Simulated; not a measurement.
# Sn4Zr2, r2SCAN: a self-consistent calculation at fixed positions

Program: an electronic-structure code (development build), plane waves with its own PAW datasets. The cell is a known structure type with other elements put in, at an estimated volume. It was generated, and needn't be a real material.

## Input

Lengths are in Å, energies in eV and positions fractional. Keys for the starting density, mixing and convergence are left out.

```yaml
crystal:
  lattice:
    - [4.20091, 0.0, 0.0]
    - [2.100455, -8.300824, 0.0]
    - [0.0, 0.0, -4.169092]
  atoms:
    - { symbol: Sn, position: [0.75, 0.5, 0.75] }
    - { symbol: Sn, position: [0.25, 0.5, 0.25] }
    - { symbol: Zr, position: [0.106, 0.788, 0.75] }
    - { symbol: Zr, position: [0.894, 0.212, 0.25] }
    - { symbol: Sn, position: [0.441, 0.118, 0.75] }
    - { symbol: Sn, position: [0.559, 0.882, 0.25] }
kpoints:
  mp_grid: { grid: [5, 2, 4], shift: [0.5, 0.5, 0.5] }
magnetization:
  spin_polarized: false
scf:
  occupations: { method: fermi_dirac }
  lower_state_search: "off"
hamiltonian:
  pseudopotentials: { kind: paw }
  xc: r2scan
basis:
  ecutwfc: 500
```

## Result

- Free energy: -32546.9847 eV per cell, -5424.4975 eV per atom (its zero depends on the PAW datasets)
- Energy extrapolated to zero smearing: -32546.9450 eV per cell
- Valence electrons: 80
- k-points at the start of the run: 10
- Spin: not polarised

Electrons near each atom are the smooth valence density's integral over a sphere (radii in Å: Sn 1.40, Zr 1.40). The spheres may overlap, only waves up to 11 Å⁻¹ are summed, and the values aren't ionic charges.

| Atom | Electrons |
|---|---|
| Sn 1 | 12.34 |
| Sn 2 | 12.34 |
| Zr 3 | 9.89 |
| Zr 4 | 9.89 |
| Sn 5 | 12.38 |
| Sn 6 | 12.38 |

Long-wave Fourier components of the smooth valence density, as the integral over the cell of the density times exp(-iG·r), in electrons:

| h k l | d, Å | Re | Im |
|---|---|---|---|
| 0 1 0 | 8.301 | -1.69 | 0.00 |
| 0 2 0 | 4.150 | 8.05 | 0.00 |
| 1 0 0 | 4.072 | -6.55 | 0.00 |
| 1 1 0 | 4.072 | -6.55 | 0.00 |
| 0 1 1 | 3.726 | -1.16 | 0.00 |
| 0 1 -1 | 3.726 | 1.16 | 0.00 |
| 1 2 0 | 3.346 | -13.4 | 0.00 |
| 1 -1 0 | 3.346 | -13.4 | 0.00 |
| 0 2 1 | 2.941 | 10.9 | 0.00 |
| 0 2 -1 | 2.941 | -10.9 | 0.00 |
| 1 0 1 | 2.913 | -3.22 | 0.00 |
| 1 0 -1 | 2.913 | 3.22 | 0.00 |
| 1 1 1 | 2.913 | 3.22 | 0.00 |
| 1 1 -1 | 2.913 | -3.22 | 0.00 |

This state isn't known to be the ground state.
